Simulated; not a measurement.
# Tl2AuP2Se6, r2SCAN: a self-consistent calculation at fixed positions

Program: an electronic-structure code (development build), plane waves with its own PAW datasets. The cell is a crystal's, with a point defect. It was generated, and needn't be a real material.

## Input

Lengths are in Å, energies in eV and positions fractional. Keys for the starting density, mixing and convergence are left out.

```yaml
crystal:
  lattice:
    - [5.86588, 3.366016, 0.012235]
    - [5.996654, -3.589341, -0.103072]
    - [-1.758145, -3.558078, -7.422736]
  atoms:
    - { symbol: Tl, position: [0.03539, 0.293543, 0.765792] }
    - { symbol: Tl, position: [0.94736, 0.716166, 0.227844] }
    - { symbol: Au, position: [0.230707, 0.759182, 0.996966] }
    - { symbol: P, position: [0.375669, 0.041254, 0.348527] }
    - { symbol: P, position: [0.618273, 0.973849, 0.655686] }
    - { symbol: Se, position: [0.415202, 0.249458, 0.188324] }
    - { symbol: Se, position: [0.567498, 0.776823, 0.800563] }
    - { symbol: Se, position: [0.991427, 0.803422, 0.660867] }
    - { symbol: Se, position: [0.526793, 0.686674, 0.332074] }
    - { symbol: Se, position: [0.009616, 0.205246, 0.332491] }
    - { symbol: Se, position: [0.484212, 0.321355, 0.670404] }
kpoints:
  mp_grid: { grid: [4, 3, 3], shift: [0.5, 0.5, 0.0] }
magnetization:
  spin_polarized: false
scf:
  occupations: { method: fermi_dirac }
  lower_state_search: "off"
hamiltonian:
  pseudopotentials: { kind: paw }
  xc: r2scan
basis:
  ecutwfc: 500
```

## Result

- Free energy: -70469.6462 eV per cell, -6406.3315 eV per atom (its zero depends on the PAW datasets)
- Energy extrapolated to zero smearing: -70469.5602 eV per cell
- Valence electrons: 151
- k-points at the start of the run: 18
- Spin: not polarised

Electrons near each atom are the smooth valence density's integral over a sphere (radii in Å: Tl 1.40, Au 1.40, P 1.39, Se 1.40). The spheres may overlap, only waves up to 11 Å⁻¹ are summed, and the values aren't ionic charges.

| Atom | Electrons |
|---|---|
| Tl 1 | 11.12 |
| Tl 2 | 11.13 |
| Au 3 | 17.77 |
| P 4 | 5.27 |
| P 5 | 5.35 |
| Se 6 | 15.12 |
| Se 7 | 15.23 |
| Se 8 | 15.10 |
| Se 9 | 15.08 |
| Se 10 | 15.12 |
| Se 11 | 15.05 |

Long-wave Fourier components of the smooth valence density, as its integral over the cell times exp(-iG·r), in electrons:

| h k l | d, Å | Re | Im |
|---|---|---|---|
| 0 0 1 | 7.376 | -4.03 | 0.59 |
| 0 1 0 | 5.812 | 2.47 | 16.0 |
| 1 1 0 | 5.764 | -0.42 | 0.71 |
| 1 0 -1 | 5.720 | 6.33 | -16.0 |
| 0 1 1 | 5.435 | -9.81 | 16.8 |
| 1 0 0 | 5.178 | -7.76 | -15.4 |
| 1 1 -1 | 5.165 | 15.1 | 0.27 |
| 1 1 1 | 4.101 | -4.73 | 3.83 |
| 1 0 -2 | 4.063 | 8.93 | -14.9 |
| 0 1 -1 | 4.013 | 7.45 | 11.9 |
| 0 0 2 | 3.688 | -47.0 | -1.66 |
| 0 1 2 | 3.655 | -6.74 | 14.7 |
| 1 0 1 | 3.518 | -9.38 | -15.1 |
| 1 1 -2 | 3.500 | -32.2 | 3.25 |

This state isn't known to be the ground state.
